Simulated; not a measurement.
# In4Au2Re2, ωPBEh: a self-consistent calculation at fixed positions

Program: an electronic-structure code (development build), plane waves with its own PAW datasets. The cell is a known structure type with other elements put in, at an estimated volume. It was generated, and needn't be a real material.

## Input

Lengths are in Å, energies in eV and positions fractional. Keys for the starting density, mixing and convergence are left out.

```yaml
crystal:
  lattice:
    - [4.363627, 0.0, 0.0]
    - [2.181813, -5.138628, 0.0]
    - [0.0, 0.0, -7.264169]
  atoms:
    - { symbol: In, position: [0.36418, 0.27164, 0.94871] }
    - { symbol: In, position: [0.63582, 0.72836, 0.44871] }
    - { symbol: In, position: [0.63582, 0.72836, 0.05129] }
    - { symbol: In, position: [0.36418, 0.27164, 0.55129] }
    - { symbol: Au, position: [0.78843, 0.42314, 0.75] }
    - { symbol: Au, position: [0.21157, 0.57686, 0.25] }
    - { symbol: Re, position: [0.07451, 0.85098, 0.75] }
    - { symbol: Re, position: [0.92549, 0.14902, 0.25] }
kpoints:
  mp_grid: { grid: [3, 2, 2], shift: [0, 0, 0] }
magnetization:
  spin_polarized: false
scf:
  occupations: { method: methfessel_paxton, width: 0.1275 }
hamiltonian:
  pseudopotentials: { kind: paw }
  xc: wpbeh
basis:
  ecutwfc: 420
```

## Result

The hybrid ran on the mesh above. Its free energy and density were then corrected to a 5×4×3 mesh, by adding the change that a PBE run showed between the two meshes.

- Free energy: -70387.0960 eV per cell, -8798.3870 eV per atom (its zero depends on the PAW datasets)
- Valence electrons: 120
- k-points at the start of the run: 8
- Spin: not polarised

Electrons near each atom are the smooth valence density's integral over a sphere (radii in Å: In 1.40, Au 1.40, Re 1.40). The spheres may overlap, only waves up to 11 Å⁻¹ are summed, and the values aren't ionic charges.

| Atom | Electrons |
|---|---|
| In 1 | 11.54 |
| In 2 | 11.54 |
| In 3 | 11.54 |
| In 4 | 11.54 |
| Au 5 | 18.08 |
| Au 6 | 18.08 |
| Re 7 | 13.14 |
| Re 8 | 13.14 |

Long-wave Fourier components of the smooth valence density, as its integral over the cell times exp(-iG·r), in electrons:

| h k l | d, Å | Re | Im |
|---|---|---|---|
| 0 1 0 | 5.139 | -19.6 | 0.00 |
| 0 1 1 | 4.195 | 8.15 | 0.00 |
| 0 1 -1 | 4.195 | -8.15 | 0.00 |
| 1 0 0 | 4.017 | 1.24 | 0.00 |
| 1 1 0 | 4.017 | 1.25 | 0.00 |
| 0 0 2 | 3.632 | -18.6 | 0.00 |
| 1 0 1 | 3.515 | -8.97 | 0.00 |
| 1 0 -1 | 3.515 | 8.97 | 0.00 |
| 1 1 1 | 3.515 | 8.96 | 0.00 |
| 1 1 -1 | 3.515 | -8.96 | 0.00 |
| 0 1 2 | 2.966 | 7.86 | 0.00 |
| 0 1 -2 | 2.966 | 7.86 | 0.00 |
| 1 2 0 | 2.695 | 11.1 | 0.00 |
| 1 -1 0 | 2.695 | 11.1 | 0.00 |

This state isn't known to be the ground state.
